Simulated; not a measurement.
# Cs2SeCl6, PBE: a self-consistent calculation at fixed positions

Program: an electronic-structure code (development build), plane waves with its own PAW datasets. The cell is a known structure type with other elements put in, then strained and with its atoms displaced. It was generated, and needn't be a real material.

## Input

Lengths are in Å, energies in eV and positions fractional. Keys for the starting density, mixing and convergence are left out.

```yaml
crystal:
  lattice:
    - [0.003315, 4.889591, 4.945391]
    - [5.059303, -0.079914, 5.028619]
    - [5.040904, 4.95442, -0.061515]
  atoms:
    - { symbol: Cs, position: [0.353964, 0.250721, 0.249892] }
    - { symbol: Cs, position: [0.747261, 0.693508, 0.805707] }
    - { symbol: Se, position: [0.946404, 0.993457, 0.006481] }
    - { symbol: Cl, position: [0.732215, 0.236879, 0.28402] }
    - { symbol: Cl, position: [0.223064, 0.776229, 0.25269] }
    - { symbol: Cl, position: [0.281602, 0.725338, 0.704032] }
    - { symbol: Cl, position: [0.734729, 0.31307, 0.738941] }
    - { symbol: Cl, position: [0.248977, 0.227959, 0.770184] }
    - { symbol: Cl, position: [0.796575, 0.740533, 0.21756] }
kpoints:
  mp_grid: { grid: [3, 3, 3], shift: [0.5, 0.5, 0.0] }
magnetization:
  spin_polarized: false
scf:
  occupations: { method: gaussian, width: 0.048 }
  lower_state_search: "off"
hamiltonian:
  pseudopotentials: { kind: paw }
  xc: pbe
basis:
  ecutwfc: 420
```

## Result

- Free energy: -23294.8855 eV per cell, -2588.3206 eV per atom (its zero depends on the PAW datasets)
- Energy extrapolated to zero smearing: -23294.8855 eV per cell
- Valence electrons: 76
- k-points at the start of the run: 14
- Spin: not polarised

Electrons near each atom are the smooth valence density's integral over a sphere (radii in Å: Cs 1.40, Se 1.40, Cl 1.28). The spheres may overlap, only waves up to 11 Å⁻¹ are summed, and the values aren't ionic charges.

| Atom | Electrons |
|---|---|
| Cs 1 | 6.76 |
| Cs 2 | 6.72 |
| Se 3 | 14.84 |
| Cl 4 | 6.17 |
| Cl 5 | 6.13 |
| Cl 6 | 6.08 |
| Cl 7 | 6.17 |
| Cl 8 | 6.15 |
| Cl 9 | 6.32 |

Long-wave Fourier components of the smooth valence density, as the integral over the cell of the density times exp(-iG·r), in electrons:

| h k l | d, Å | Re | Im |
|---|---|---|---|
| 0 1 0 | 5.854 | 10.4 | 0.37 |
| 0 0 1 | 5.826 | 14.7 | -0.80 |
| 1 1 1 | 5.729 | 17.2 | 2.66 |
| 1 0 0 | 5.725 | 9.43 | 5.39 |
| 0 1 1 | 5.048 | 12.6 | -2.98 |
| 1 1 0 | 5.016 | 13.3 | 6.05 |
| 1 0 1 | 4.960 | 13.5 | 6.36 |
| 0 1 -1 | 3.579 | 10.6 | 6.34 |
| 1 2 1 | 3.566 | 8.65 | -2.66 |
| 1 0 -1 | 3.551 | 10.3 | 6.31 |
| 1 -1 0 | 3.543 | 10.1 | -4.42 |
| 1 1 2 | 3.533 | 10.1 | -0.41 |
| 2 1 1 | 3.477 | 5.79 | 5.30 |
| 1 2 0 | 3.052 | 11.0 | 5.28 |

This state isn't known to be the ground state.
